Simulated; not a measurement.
# Ru2YRh2, r2SCAN: a self-consistent calculation at fixed positions

Program: an electronic-structure code (development build), plane waves with its own PAW datasets. The cell is a known structure type with other elements put in, at an estimated volume. It was generated, and needn't be a real material.

## Input

Lengths are in Å, energies in eV and positions fractional. Keys for the starting density, mixing and convergence are left out.

```yaml
crystal:
  lattice:
    - [0.0, 4.083065, 0.0]
    - [4.083065, 0.0, 0.0]
    - [2.041532, 2.041532, -4.674039]
  atoms:
    - { symbol: Ru, position: [0.75, 0.25, 0.5] }
    - { symbol: Ru, position: [0.25, 0.75, 0.5] }
    - { symbol: "Y", position: [0.0, 0.0, 0.0] }
    - { symbol: Rh, position: [0.375, 0.375, 0.25] }
    - { symbol: Rh, position: [0.625, 0.625, 0.75] }
kpoints:
  mp_grid: { grid: [5, 5, 4], shift: [0.5, 0.5, 0.5] }
magnetization:
  spin_polarized: false
scf:
  occupations: { method: fermi_dirac }
  lower_state_search: "off"
hamiltonian:
  pseudopotentials: { kind: paw }
  xc: r2scan
basis:
  ecutwfc: 500
```

## Result

- Free energy: -28470.2688 eV per cell, -5694.0538 eV per atom (its zero depends on the PAW datasets)
- Energy extrapolated to zero smearing: -28470.1682 eV per cell
- Valence electrons: 77
- k-points at the start of the run: 30
- Spin: not polarised

Electrons near each atom are the smooth valence density's integral over a sphere (radii in Å: Ru 1.40, Y 1.40, Rh 1.40). The spheres may overlap, only waves up to 11 Å⁻¹ are summed, and the values aren't ionic charges.

| Atom | Electrons |
|---|---|
| Ru 1 | 15.76 |
| Ru 2 | 15.76 |
| Y 3 | 8.94 |
| Rh 4 | 17.09 |
| Rh 5 | 17.09 |

Long-wave Fourier components of the smooth valence density, as its integral over the cell times exp(-iG·r), in electrons:

| h k l | d, Å | Re | Im |
|---|---|---|---|
| 0 0 1 | 4.674 | -17.9 | 0.00 |
| 0 1 0 | 3.742 | -11.1 | 0.00 |
| 0 1 1 | 3.742 | -11.1 | 0.00 |
| 1 0 0 | 3.742 | -11.1 | 0.00 |
| 1 0 1 | 3.742 | -11.1 | 0.00 |
| 1 1 1 | 2.887 | 6.99 | 0.00 |
| 1 -1 0 | 2.887 | 6.99 | 0.00 |
| 0 1 2 | 2.477 | 16.6 | 0.00 |
| 1 0 2 | 2.477 | 16.6 | 0.00 |
| 0 1 -1 | 2.477 | 16.6 | 0.00 |
| 1 0 -1 | 2.477 | 16.6 | 0.00 |
| 1 -1 1 | 2.456 | 19.6 | 0.00 |
| 1 -1 -1 | 2.456 | 19.6 | 0.00 |
| 1 1 0 | 2.456 | 19.6 | 0.00 |

This state isn't known to be the ground state.
